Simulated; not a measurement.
# Y2Ge2K2S8, PBE: a self-consistent calculation at fixed positions

Program: an electronic-structure code (development build), plane waves with its own PAW datasets. The cell is a slab in vacuum. It was generated, and needn't be a real material.

## Input

Lengths are in Å, energies in eV and positions fractional. Keys for the starting density, mixing and convergence are left out.

```yaml
crystal:
  lattice:
    - [6.446188, 0.0, 0.0]
    - [-2.488324, -8.282146, 0.0]
    - [0.0, 0.0, 14.088782]
  atoms:
    - { symbol: "Y", position: [0.243209, 0.548651, 0.391912] }
    - { symbol: "Y", position: [0.780897, 0.44193, 0.151399] }
    - { symbol: Ge, position: [0.802624, 0.671167, 0.409231] }
    - { symbol: Ge, position: [0.222435, 0.316222, 0.169054] }
    - { symbol: K, position: [0.289384, 0.061504, 0.400634] }
    - { symbol: K, position: [0.744239, 0.932758, 0.163211] }
    - { symbol: S, position: [0.59765, 0.832368, 0.411467] }
    - { symbol: S, position: [0.427688, 0.155337, 0.172369] }
    - { symbol: S, position: [0.036384, 0.719867, 0.046361] }
    - { symbol: S, position: [0.986237, 0.279757, 0.28291] }
    - { symbol: S, position: [0.005671, 0.703206, 0.276205] }
    - { symbol: S, position: [0.008983, 0.284844, 0.042027] }
    - { symbol: S, position: [0.592834, 0.420733, 0.438048] }
    - { symbol: S, position: [0.445275, 0.564747, 0.200307] }
kpoints:
  mp_grid: { grid: [3, 2, 1], shift: [0.0, 0.5, 0.0] }
magnetization:
  spin_polarized: false
scf:
  occupations: { method: fermi_dirac }
  lower_state_search: "off"
hamiltonian:
  pseudopotentials: { kind: paw }
  xc: pbe
basis:
  ecutwfc: 420
```

## Result

- Free energy: -26591.4516 eV per cell, -1899.3894 eV per atom (its zero depends on the PAW datasets)
- Energy extrapolated to zero smearing: -26591.3418 eV per cell
- Valence electrons: 116
- k-points at the start of the run: 3
- Spin: not polarised

Electrons near each atom are the smooth valence density's integral over a sphere (radii in Å: Y 1.40, Ge 1.40, K 1.40, S 1.32). The spheres may overlap, only waves up to 11 Å⁻¹ are summed, and the values aren't ionic charges.

| Atom | Electrons |
|---|---|
| Y 1 | 8.69 |
| Y 2 | 8.73 |
| Ge 3 | 13.20 |
| Ge 4 | 13.48 |
| K 5 | 7.80 |
| K 6 | 7.81 |
| S 7 | 5.35 |
| S 8 | 5.37 |
| S 9 | 4.96 |
| S 10 | 5.43 |
| S 11 | 5.31 |
| S 12 | 5.30 |
| S 13 | 5.30 |
| S 14 | 5.36 |

Long-wave Fourier components of the smooth valence density, as the integral over the cell of the density times exp(-iG·r), in electrons:

| h k l | d, Å | Re | Im |
|---|---|---|---|
| 0 0 1 | 14.089 | -5.92 | -77.3 |
| 0 1 0 | 8.282 | -23.6 | -0.99 |
| 0 1 1 | 7.140 | -1.77 | -2.52 |
| 0 1 -1 | 7.140 | 7.14 | -33.3 |
| 0 0 2 | 7.044 | -5.70 | 0.88 |
| 1 0 0 | 6.174 | 8.37 | 0.35 |
| 1 -1 0 | 5.816 | 15.0 | -2.51 |
| 1 0 1 | 5.654 | 9.16 | -7.48 |
| 1 0 -1 | 5.654 | 12.9 | 1.53 |
| 1 -1 1 | 5.376 | -4.05 | -2.18 |
| 1 -1 -1 | 5.376 | -7.24 | 19.8 |
| 0 1 2 | 5.366 | -21.9 | 9.15 |
| 0 1 -2 | 5.366 | 23.4 | 11.7 |
| 0 0 3 | 4.696 | -17.0 | -31.1 |

This state isn't known to be the ground state.
